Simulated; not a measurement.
# CrAl15N16, PBE +U: a self-consistent calculation at fixed positions

Program: an electronic-structure code (development build), plane waves with its own PAW datasets. The cell is a crystal's, with a point defect. It was generated, and needn't be a real material.

## Input

Lengths are in Å, energies in eV and positions fractional. Keys for the starting density, mixing and convergence are left out.

```yaml
crystal:
  lattice:
    - [-4.36260807, 4.36260807, 4.36260807]
    - [4.36260807, -4.36260807, 4.36260807]
    - [4.36260807, 4.36260807, -4.36260807]
  atoms:
    - { symbol: Cr, position: [0.0, 0.0, 0.0], spin: 3.0 }
    - { symbol: Al, position: [0.0, 0.25, 0.75] }
    - { symbol: Al, position: [0.0, 0.5, 0.5] }
    - { symbol: Al, position: [0.0, 0.75, 0.25] }
    - { symbol: Al, position: [0.25, 0.0, 0.75] }
    - { symbol: Al, position: [0.25, 0.25, 0.5] }
    - { symbol: Al, position: [0.25, 0.5, 0.25] }
    - { symbol: Al, position: [0.25, 0.75, 0.0] }
    - { symbol: Al, position: [0.5, 0.0, 0.5] }
    - { symbol: Al, position: [0.5, 0.25, 0.25] }
    - { symbol: Al, position: [0.5, 0.5, 0.0] }
    - { symbol: Al, position: [0.5, 0.75, 0.75] }
    - { symbol: Al, position: [0.75, 0.0, 0.25] }
    - { symbol: Al, position: [0.75, 0.25, 0.0] }
    - { symbol: Al, position: [0.75, 0.5, 0.75] }
    - { symbol: Al, position: [0.75, 0.75, 0.5] }
    - { symbol: "N", position: [0.25, 0.25, 0.25] }
    - { symbol: "N", position: [0.25, 0.5, 0.0] }
    - { symbol: "N", position: [0.25, 0.75, 0.75] }
    - { symbol: "N", position: [0.25, 0.0, 0.5] }
    - { symbol: "N", position: [0.5, 0.25, 0.0] }
    - { symbol: "N", position: [0.5, 0.5, 0.75] }
    - { symbol: "N", position: [0.5, 0.75, 0.5] }
    - { symbol: "N", position: [0.5, 0.0, 0.25] }
    - { symbol: "N", position: [0.75, 0.25, 0.75] }
    - { symbol: "N", position: [0.75, 0.5, 0.5] }
    - { symbol: "N", position: [0.75, 0.75, 0.25] }
    - { symbol: "N", position: [0.75, 0.0, 0.0] }
    - { symbol: "N", position: [0.0, 0.25, 0.5] }
    - { symbol: "N", position: [0.0, 0.5, 0.25] }
    - { symbol: "N", position: [0.0, 0.75, 0.0] }
    - { symbol: "N", position: [0.0, 0.0, 0.75] }
kpoints:
  mp_grid: { grid: [3, 3, 3], shift: [0.0, 0.0, 0.0] }
magnetization:
  spin_polarized: true
scf:
  occupations: { method: fermi_dirac, width: 0.0761 }
hamiltonian:
  pseudopotentials: { kind: paw }
  xc: pbe
  hubbard:
    projectors: all-electron-ortho-atomic
    sites: [{ species: Cr, l: d, u_eff: 2.37 }]
basis:
  ecutwfc: 420
```

## Result

- Free energy: -17622.1428 eV per cell, -550.6920 eV per atom (its zero depends on the PAW datasets)
- Energy extrapolated to zero smearing: -17622.1344 eV per cell
- Valence electrons: 139
- k-points at the start of the run: 14 (the crystal's symmetry wasn't imposed)
- Spin: collinear
- Total spin moment of the cell: about 3.0 μB

Electrons near each atom are the smooth valence density's integral over a sphere (radii in Å: Cr 1.40, Al 1.40, N 1.02). The spheres may overlap, only waves up to 11 Å⁻¹ are summed, and the values aren't ionic charges. The spin moments are the program's own, from other spheres that don't overlap.

| Atom | Electrons | Spin moment, μB |
|---|---|---|
| Cr 1 | 14.44 | 2.13 |
| Al 2 | 3.48 | 0.00 |
| Al 3 | 3.48 | 0.00 |
| Al 4 | 3.48 | 0.00 |
| Al 5 | 3.48 | 0.00 |
| Al 6 | 3.48 | 0.00 |
| Al 7 | 3.48 | 0.00 |
| Al 8 | 3.48 | 0.00 |
| Al 9 | 3.48 | 0.00 |
| Al 10 | 3.48 | 0.00 |
| Al 11 | 3.48 | 0.00 |
| Al 12 | 3.48 | 0.00 |
| Al 13 | 3.48 | 0.00 |
| Al 14 | 3.48 | 0.00 |
| Al 15 | 3.48 | 0.00 |
| Al 16 | 3.48 | 0.00 |
| N 17 | 5.18 | -0.01 |
| N 18 | 5.18 | 0.00 |
| N 19 | 5.18 | 0.00 |
| N 20 | 5.18 | 0.00 |
| N 21 | 5.18 | 0.01 |
| N 22 | 5.18 | 0.00 |
| N 23 | 5.18 | 0.01 |
| N 24 | 5.18 | 0.00 |
| N 25 | 5.18 | 0.00 |
| N 26 | 5.18 | 0.00 |
| N 27 | 5.18 | 0.00 |
| N 28 | 5.18 | -0.01 |
| N 29 | 5.18 | 0.01 |
| N 30 | 5.18 | 0.00 |
| N 31 | 5.19 | 0.00 |
| N 32 | 5.18 | -0.01 |

Eigenvalues of the Hubbard occupation matrices (spin up; spin down):

- Cr 1 3d: 0.37 0.37 0.90 0.99 0.99; 0.10 0.10 0.22 0.25 0.25

Long-wave Fourier components of the smooth valence density, as its integral over the cell times exp(-iG·r), in electrons:

| h k l | d, Å | Re | Im |
|---|---|---|---|
| 0 0 1 | 6.170 | 10.4 | 0.00 |
| 0 1 0 | 6.170 | 10.4 | -0.03 |
| 0 1 -1 | 6.170 | 10.4 | -0.03 |
| 1 0 0 | 6.170 | 10.4 | 0.00 |
| 1 0 -1 | 6.170 | 10.4 | 0.00 |
| 1 -1 0 | 6.170 | 10.4 | 0.03 |
| 1 1 -1 | 4.363 | 9.91 | -0.03 |
| 1 -1 1 | 4.363 | 9.91 | 0.03 |
| 1 -1 -1 | 4.363 | 9.91 | 0.03 |
| 0 2 -1 | 3.562 | 9.36 | 0.00 |
| 1 1 0 | 3.562 | 9.42 | -0.05 |
| 1 1 -2 | 3.562 | 9.42 | -0.05 |
| 2 0 -1 | 3.562 | 9.44 | 0.03 |
| 0 1 1 | 3.562 | 9.42 | -0.05 |

This state isn't known to be the ground state.
